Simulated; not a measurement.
# Au6In6La6, a composed functional: a self-consistent calculation at fixed positions

Program: an electronic-structure code (development build), plane waves with its own PAW datasets. The cell is a slab in vacuum. It was generated, and needn't be a real material.

## Input

Lengths are in Å, energies in eV and positions fractional. Keys for the starting density, mixing and convergence are left out.

```yaml
crystal:
  lattice:
    - [7.422266, 0.0, 0.0]
    - [-3.757193, -6.496771, 0.0]
    - [0.0, 0.0, 23.67778309]
  atoms:
    - { symbol: Au, position: [0.012769, 0.025219, 0.45993708] }
    - { symbol: Au, position: [0.977536, 0.980962, 0.63703886] }
    - { symbol: In, position: [0.981737, 0.223233, 0.36120318] }
    - { symbol: In, position: [0.056187, 0.335748, 0.54334185] }
    - { symbol: In, position: [0.750833, 0.754862, 0.36563553] }
    - { symbol: In, position: [0.810196, 0.7625, 0.53574392] }
    - { symbol: In, position: [0.234976, 0.962454, 0.35898631] }
    - { symbol: In, position: [0.244419, 0.030665, 0.53277688] }
    - { symbol: Au, position: [0.663884, 0.341477, 0.37257671] }
    - { symbol: Au, position: [0.661683, 0.342458, 0.54778176] }
    - { symbol: Au, position: [0.333443, 0.694222, 0.37017368] }
    - { symbol: Au, position: [0.328782, 0.66558, 0.52543588] }
    - { symbol: La, position: [0.039987, 0.636744, 0.45482874] }
    - { symbol: La, position: [0.061897, 0.587633, 0.64101369] }
    - { symbol: La, position: [0.416696, 0.378455, 0.45465768] }
    - { symbol: La, position: [0.450972, 0.490851, 0.63003104] }
    - { symbol: La, position: [0.6308, 0.002715, 0.46106371] }
    - { symbol: La, position: [0.603522, 0.998876, 0.63690353] }
kpoints:
  mp_grid: { grid: [3, 3, 1], shift: [0.0, 0.0, 0.0] }
magnetization:
  spin_polarized: false
scf:
  occupations: { method: fermi_dirac, width: 0.0236 }
  lower_state_search: "off"
hamiltonian:
  pseudopotentials: { kind: paw }
  xc: { exchange: { b88: 0.56, slater: 0.44 }, correlation: pbesol }
efield:
  axis: 3
  dipole_correction: true
  amplitude: -0.163
basis:
  ecutwfc: 420
```

## Result

- Free energy: -148340.9700 eV per cell, -8241.1650 eV per atom (its zero depends on the PAW datasets)
- Energy extrapolated to zero smearing: -148340.9527 eV per cell
- Valence electrons: 258
- k-points at the start of the run: 5
- Spin: not polarised

Electrons near each atom are the smooth valence density's integral over a sphere (radii in Å: Au 1.40, In 1.40, La 1.40). The spheres may overlap, only waves up to 11 Å⁻¹ are summed, and the values aren't ionic charges.

| Atom | Electrons |
|---|---|
| Au 1 | 18.31 |
| Au 2 | 17.80 |
| In 3 | 11.42 |
| In 4 | 11.88 |
| In 5 | 11.47 |
| In 6 | 11.76 |
| In 7 | 11.55 |
| In 8 | 11.81 |
| Au 9 | 17.86 |
| Au 10 | 17.96 |
| Au 11 | 17.94 |
| Au 12 | 18.27 |
| La 13 | 8.47 |
| La 14 | 8.24 |
| La 15 | 8.40 |
| La 16 | 8.26 |
| La 17 | 8.36 |
| La 18 | 8.23 |

Long-wave Fourier components of the smooth valence density, as its integral over the cell times exp(-iG·r), in electrons:

| h k l | d, Å | Re | Im |
|---|---|---|---|
| 0 0 1 | 23.678 | -208 | -13.8 |
| 0 0 2 | 11.839 | 93.6 | 16.7 |
| 0 0 3 | 7.893 | 9.44 | -4.12 |
| 0 1 0 | 6.497 | 9.72 | 8.25 |
| 1 -1 0 | 6.465 | 9.88 | 0.98 |
| 1 0 0 | 6.425 | 15.3 | -3.82 |
| 0 1 1 | 6.265 | -5.59 | -2.96 |
| 0 1 -1 | 6.265 | -6.58 | -7.22 |
| 1 -1 1 | 6.236 | -12.4 | 8.99 |
| 1 -1 -1 | 6.236 | -4.82 | -8.61 |
| 1 0 1 | 6.201 | -14.1 | 12.4 |
| 1 0 -1 | 6.201 | -9.44 | -3.35 |
| 0 0 4 | 5.919 | -44.6 | -18.6 |
| 0 1 2 | 5.696 | -3.33 | -1.44 |

This state isn't known to be the ground state.
